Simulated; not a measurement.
# Sm2Pd6, BLYP: a self-consistent calculation at fixed positions

Program: an electronic-structure code (development build), plane waves with its own PAW datasets. The cell is strained, with displaced atoms. It was generated, and needn't be a real material.

## Input

Lengths are in Å, energies in eV and positions fractional. Keys for the starting density, mixing and convergence are left out.

```yaml
crystal:
  lattice:
    - [4.218044, -0.006449, -4.216281]
    - [0.006424, 4.228272, 0.012872]
    - [4.202342, 0.019296, 4.200579]
  atoms:
    - { symbol: Sm, position: [0.01266, 0.029503, 0.011935] }
    - { symbol: Sm, position: [0.472354, 0.987888, 0.507988] }
    - { symbol: Pd, position: [0.238398, 0.513532, 0.762403] }
    - { symbol: Pd, position: [0.758259, 0.46796, 0.265376] }
    - { symbol: Pd, position: [0.992638, 0.976398, 0.48738] }
    - { symbol: Pd, position: [0.49445, 0.992401, 0.980181] }
    - { symbol: Pd, position: [0.265, 0.508919, 0.251586] }
    - { symbol: Pd, position: [0.724468, 0.497159, 0.777697] }
kpoints:
  mp_grid: { grid: [3, 4, 3], shift: [0.5, 0.0, 0.5] }
magnetization:
  spin_polarized: false
scf:
  occupations: { method: fermi_dirac }
  lower_state_search: "off"
hamiltonian:
  pseudopotentials: { kind: paw }
  xc: blyp
basis:
  ecutwfc: 420
```

## Result

- Free energy: -58453.0244 eV per cell, -7306.6281 eV per atom (its zero depends on the PAW datasets)
- Energy extrapolated to zero smearing: -58452.4585 eV per cell
- Valence electrons: 140
- k-points at the start of the run: 19
- Spin: not polarised

Electrons near each atom are the smooth valence density's integral over a sphere (radii in Å: Sm 1.40, Pd 1.40). The spheres may overlap, only waves up to 11 Å⁻¹ are summed, and the values aren't ionic charges.

| Atom | Electrons |
|---|---|
| Sm 1 | 13.83 |
| Sm 2 | 13.83 |
| Pd 3 | 17.31 |
| Pd 4 | 17.25 |
| Pd 5 | 17.26 |
| Pd 6 | 17.31 |
| Pd 7 | 17.30 |
| Pd 8 | 17.25 |

Long-wave Fourier components of the smooth valence density, as its integral over the cell times exp(-iG·r), in electrons:

| h k l | d, Å | Re | Im |
|---|---|---|---|
| 1 0 0 | 5.964 | -1.91 | -3.27 |
| 0 0 1 | 5.942 | 2.21 | 0.18 |
| 0 1 0 | 4.228 | -6.13 | 0.46 |
| 1 0 1 | 4.210 | -6.13 | -4.93 |
| 1 0 -1 | 4.208 | -7.01 | 4.93 |
| 0 1 1 | 3.456 | -4.79 | -3.25 |
| 1 -1 0 | 3.453 | -3.04 | -0.72 |
| 1 1 0 | 3.446 | 6.07 | -3.39 |
| 0 1 -1 | 3.434 | 0.85 | -3.84 |
| 1 -1 -1 | 2.992 | -5.84 | 4.15 |
| 1 1 1 | 2.988 | -6.09 | -8.13 |
| 2 0 0 | 2.982 | -5.75 | 1.48 |
| 1 -1 1 | 2.979 | -5.23 | 1.74 |
| 1 1 -1 | 2.974 | -6.02 | 1.31 |

A later search on this cell and these settings reached a state 5.4 meV per atom lower, so the state above isn't the ground state.
